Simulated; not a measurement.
# NH3, a composed functional: a self-consistent calculation at fixed positions

Program: an electronic-structure code (development build), plane waves with its own PAW datasets. The system is an isolated atom, molecule or cluster in a periodic box.

## Input

Lengths are in Å, energies in eV and positions fractional. Keys for the starting density, mixing and convergence are left out.

```yaml
crystal:
  lattice:
    - [8.342363, 0.0, 0.0]
    - [0.0, 8.916091, 0.0]
    - [0.0, 0.0, 8.624109]
  atoms:
    - { symbol: "N", position: [0.543090611, 0.524373258, 0.473769911] }
    - { symbol: H, position: [0.558778918, 0.587170362, 0.573193386] }
    - { symbol: H, position: [0.535988278, 0.412829638, 0.504727167] }
    - { symbol: H, position: [0.441221082, 0.555631181, 0.426806614] }
kpoints:
  mp_grid: { grid: [1, 1, 1], shift: [0.0, 0.0, 0.0] }
magnetization:
  spin_polarized: false
scf:
  occupations: { method: fermi_dirac, width: 0.0676 }
  lower_state_search: "off"
hamiltonian:
  pseudopotentials: { kind: paw }
  xc: { exchange: { b88: 0.32, slater: 0.68 }, correlation: lyp }
basis:
  ecutwfc: 420
```

## Result

- Free energy: -419.8051 eV per cell, -104.9513 eV per atom (its zero depends on the PAW datasets)
- Energy extrapolated to zero smearing: -419.8051 eV per cell
- Valence electrons: 8
- k-points at the start of the run: 1
- Spin: not polarised

Electrons near each atom are the smooth valence density's integral over a sphere (radii in Å: N 1.02, H 0.66). The spheres may overlap, only waves up to 11 Å⁻¹ are summed, and the values aren't ionic charges.

| Atom | Electrons |
|---|---|
| N 1 | 5.42 |
| H 2 | 0.92 |
| H 3 | 0.92 |
| H 4 | 1.02 |

Long-wave Fourier components of the smooth valence density, as its integral over the cell times exp(-iG·r), in electrons:

| h k l | d, Å | Re | Im |
|---|---|---|---|
| 0 1 0 | 8.916 | -7.28 | 1.08 |
| 0 0 1 | 8.624 | -7.31 | -0.87 |
| 1 0 0 | 8.342 | -7.17 | 1.61 |
| 0 1 1 | 6.199 | 6.77 | -0.11 |
| 0 1 -1 | 6.199 | 6.57 | -1.78 |
| 1 1 0 | 6.092 | 6.35 | -2.41 |
| 1 -1 0 | 6.092 | 6.73 | -0.52 |
| 1 0 1 | 5.996 | 6.65 | -0.71 |
| 1 0 -1 | 5.996 | 6.50 | -2.25 |
| 1 1 1 | 4.976 | -6.00 | 1.41 |
| 1 1 -1 | 4.976 | -5.67 | 2.97 |
| 1 -1 1 | 4.976 | -6.17 | -0.19 |
| 1 -1 -1 | 4.976 | -6.18 | 1.23 |
| 0 2 0 | 4.458 | 5.50 | -1.79 |

This state isn't known to be the ground state.
